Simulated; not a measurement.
# Cs3AlF6, r2SCAN: a self-consistent calculation at fixed positions

Program: an electronic-structure code (development build), plane waves with its own PAW datasets. The cell is a slab in vacuum. It was generated, and needn't be a real material.

## Input

Lengths are in Å, energies in eV and positions fractional. Keys for the starting density, mixing and convergence are left out.

```yaml
crystal:
  lattice:
    - [6.404243, 0.0, 0.0]
    - [-3.188874, -5.529873, 0.0]
    - [0.0, 0.0, 12.452241]
  atoms:
    - { symbol: Cs, position: [0.989209, 0.028734, 0.348525] }
    - { symbol: Cs, position: [0.639968, 0.391127, 0.150544] }
    - { symbol: Cs, position: [0.980533, 0.0434, 0.045455] }
    - { symbol: Al, position: [0.311646, 0.693471, 0.247313] }
    - { symbol: F, position: [0.420556, 0.980445, 0.332543] }
    - { symbol: F, position: [0.574949, 0.879337, 0.174628] }
    - { symbol: F, position: [0.16606, 0.446062, 0.183163] }
    - { symbol: F, position: [0.073523, 0.612862, 0.335883] }
    - { symbol: F, position: [0.433332, 0.587498, 0.351169] }
    - { symbol: F, position: [0.160714, 0.847631, 0.191668] }
kpoints:
  mp_grid: { grid: [3, 3, 1], shift: [0.0, 0.0, 0.0] }
magnetization:
  spin_polarized: false
scf:
  occupations: { method: gaussian, width: 0.0332 }
  lower_state_search: "off"
hamiltonian:
  pseudopotentials: { kind: paw }
  xc: r2scan
basis:
  ecutwfc: 500
```

## Result

- Free energy: -22469.3220 eV per cell, -2246.9322 eV per atom (its zero depends on the PAW datasets)
- Energy extrapolated to zero smearing: -22469.3220 eV per cell
- Valence electrons: 72
- k-points at the start of the run: 5
- Spin: not polarised

Electrons near each atom are the smooth valence density's integral over a sphere (radii in Å: Cs 1.40, Al 1.40, F 0.96). The spheres may overlap, only waves up to 11 Å⁻¹ are summed, and the values aren't ionic charges.

| Atom | Electrons |
|---|---|
| Cs 1 | 6.69 |
| Cs 2 | 6.66 |
| Cs 3 | 6.69 |
| Al 4 | 5.78 |
| F 5 | 6.76 |
| F 6 | 6.79 |
| F 7 | 6.86 |
| F 8 | 6.82 |
| F 9 | 6.76 |
| F 10 | 6.79 |

Long-wave Fourier components of the smooth valence density, as its integral over the cell times exp(-iG·r), in electrons:

| h k l | d, Å | Re | Im |
|---|---|---|---|
| 0 0 1 | 12.452 | 4.84 | -55.5 |
| 0 0 2 | 6.226 | -22.7 | -0.29 |
| 1 0 0 | 5.548 | 2.69 | -12.9 |
| 1 -1 0 | 5.536 | -4.56 | 6.85 |
| 0 1 0 | 5.530 | 5.00 | 11.4 |
| 1 0 1 | 5.068 | -8.93 | 5.69 |
| 1 0 -1 | 5.068 | 15.8 | 3.86 |
| 1 -1 1 | 5.059 | 8.31 | 8.28 |
| 1 -1 -1 | 5.059 | -0.94 | -8.23 |
| 0 1 1 | 5.054 | 14.5 | -5.71 |
| 0 1 -1 | 5.054 | -8.14 | -3.41 |
| 0 0 3 | 4.151 | 4.11 | -2.45 |
| 1 0 2 | 4.142 | 10.0 | 9.29 |
| 1 0 -2 | 4.142 | -1.44 | 10.1 |

This state isn't known to be the ground state.
